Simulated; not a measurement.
# NAsSr3, PBE: a self-consistent calculation at fixed positions

Program: an electronic-structure code (development build), plane waves with its own PAW datasets. The cell is a known structure type with other elements put in, then strained and with its atoms displaced. It was generated, and needn't be a real material.

## Input

Lengths are in Å, energies in eV and positions fractional. Keys for the starting density, mixing and convergence are left out.

```yaml
crystal:
  lattice:
    - [5.202296, 0.071593, 0.002654]
    - [0.071593, 5.10849, 0.066014]
    - [0.002654, 0.066014, 5.19959]
  atoms:
    - { symbol: "N", position: [0.497292, 0.472905, 0.480725] }
    - { symbol: As, position: [0.994506, 0.999738, 0.981758] }
    - { symbol: Sr, position: [0.007014, 0.48238, 0.519581] }
    - { symbol: Sr, position: [0.513921, 0.009603, 0.498487] }
    - { symbol: Sr, position: [0.486321, 0.489648, 0.991719] }
kpoints:
  mp_grid: { grid: [4, 4, 4], shift: [0.5, 0.0, 0.5] }
magnetization:
  spin_polarized: false
scf:
  occupations: { method: gaussian, width: 0.0171 }
  lower_state_search: "off"
hamiltonian:
  pseudopotentials: { kind: paw }
  xc: pbe
basis:
  ecutwfc: 420
```

## Result

- Free energy: -15876.9979 eV per cell, -3175.3996 eV per atom (its zero depends on the PAW datasets)
- Energy extrapolated to zero smearing: -15876.9979 eV per cell
- Valence electrons: 50
- k-points at the start of the run: 32
- Spin: not polarised

Electrons near each atom are the smooth valence density's integral over a sphere (radii in Å: N 1.02, As 1.40, Sr 1.40). The spheres may overlap, only waves up to 11 Å⁻¹ are summed, and the values aren't ionic charges.

| Atom | Electrons |
|---|---|
| N 1 | 4.73 |
| As 2 | 13.88 |
| Sr 3 | 8.08 |
| Sr 4 | 8.13 |
| Sr 5 | 8.08 |

Long-wave Fourier components of the smooth valence density, as its integral over the cell times exp(-iG·r), in electrons:

| h k l | d, Å | Re | Im |
|---|---|---|---|
| 1 0 0 | 5.201 | 1.07 | 0.06 |
| 0 0 1 | 5.198 | 1.02 | 2.14 |
| 0 1 0 | 5.106 | 1.18 | -2.50 |
| 1 1 0 | 3.695 | 9.89 | 2.52 |
| 0 1 1 | 3.690 | 9.74 | 2.09 |
| 1 0 1 | 3.678 | 9.90 | 2.00 |
| 1 0 -1 | 3.676 | 9.89 | -2.55 |
| 0 1 -1 | 3.597 | 9.60 | 0.53 |
| 1 -1 0 | 3.594 | 9.83 | 0.88 |
| 1 1 1 | 3.039 | 20.6 | 0.47 |
| 1 1 -1 | 2.985 | 20.1 | -0.42 |
| 1 -1 -1 | 2.981 | 20.4 | -0.33 |
| 1 -1 1 | 2.932 | 19.7 | 0.57 |
| 2 0 0 | 2.600 | 23.4 | 0.39 |

This state isn't known to be the ground state.
